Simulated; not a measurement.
# S2CoMn, RPBE: a self-consistent calculation at fixed positions

Program: an electronic-structure code (development build), plane waves with its own PAW datasets. The cell is a known structure type with other elements put in, at an estimated volume. It was generated, and needn't be a real material.

## Input

Lengths are in Å, energies in eV and positions fractional. Keys for the starting density, mixing and convergence are left out.

```yaml
crystal:
  lattice:
    - [1.74638112, 3.02482033, 0.0]
    - [-1.74638112, 3.02482033, 0.0]
    - [0.0, -2.01654352, 6.24792128]
  atoms:
    - { symbol: S, position: [0.735, 0.735, 0.205] }
    - { symbol: S, position: [0.2579, 0.2579, 0.7737] }
    - { symbol: Co, position: [0.8517, 0.8517, 0.5551] }
    - { symbol: Mn, position: [0.0, 0.0, 0.0] }
kpoints:
  mp_grid: { grid: [6, 6, 3], shift: [0.0, 0.0, 0.0] }
magnetization:
  spin_polarized: false
scf:
  occupations: { method: tetrahedron }
  lower_state_search: "off"
hamiltonian:
  pseudopotentials: { kind: paw }
  xc: rpbe
basis:
  ecutwfc: 420
```

## Result

- Free energy: -10845.6656 eV per cell, -2711.4164 eV per atom (its zero depends on the PAW datasets)
- Valence electrons: 44
- k-points at the start of the run: 34
- Spin: not polarised

Electrons near each atom are the smooth valence density's integral over a sphere (radii in Å: S 1.32, Co 1.39, Mn 1.40). The spheres may overlap, only waves up to 11 Å⁻¹ are summed, and the values aren't ionic charges.

| Atom | Electrons |
|---|---|
| S 1 | 5.45 |
| S 2 | 5.42 |
| Co 3 | 16.51 |
| Mn 4 | 14.59 |

Long-wave Fourier components of the smooth valence density, as its integral over the cell times exp(-iG·r), in electrons:

| h k l | d, Å | Re | Im |
|---|---|---|---|
| 0 0 1 | 6.248 | 0.93 | 5.41 |
| 0 0 2 | 3.124 | 15.5 | -8.87 |
| 0 1 0 | 2.986 | 17.5 | 10.1 |
| 1 0 0 | 2.986 | 17.5 | 10.1 |
| 1 1 -1 | 2.986 | 17.5 | -10.1 |
| 0 1 -1 | 2.879 | 1.84 | -11.5 |
| 1 0 -1 | 2.879 | 1.84 | -11.5 |
| 1 1 0 | 2.879 | 1.84 | 11.6 |
| 0 1 1 | 2.541 | 3.17 | -6.01 |
| 1 0 1 | 2.541 | 3.17 | -6.01 |
| 1 1 -2 | 2.541 | 3.17 | 6.01 |
| 0 1 -2 | 2.354 | 7.10 | 11.0 |
| 1 0 -2 | 2.354 | 7.10 | 11.0 |
| 1 1 1 | 2.354 | 7.10 | -11.0 |

This state isn't known to be the ground state.
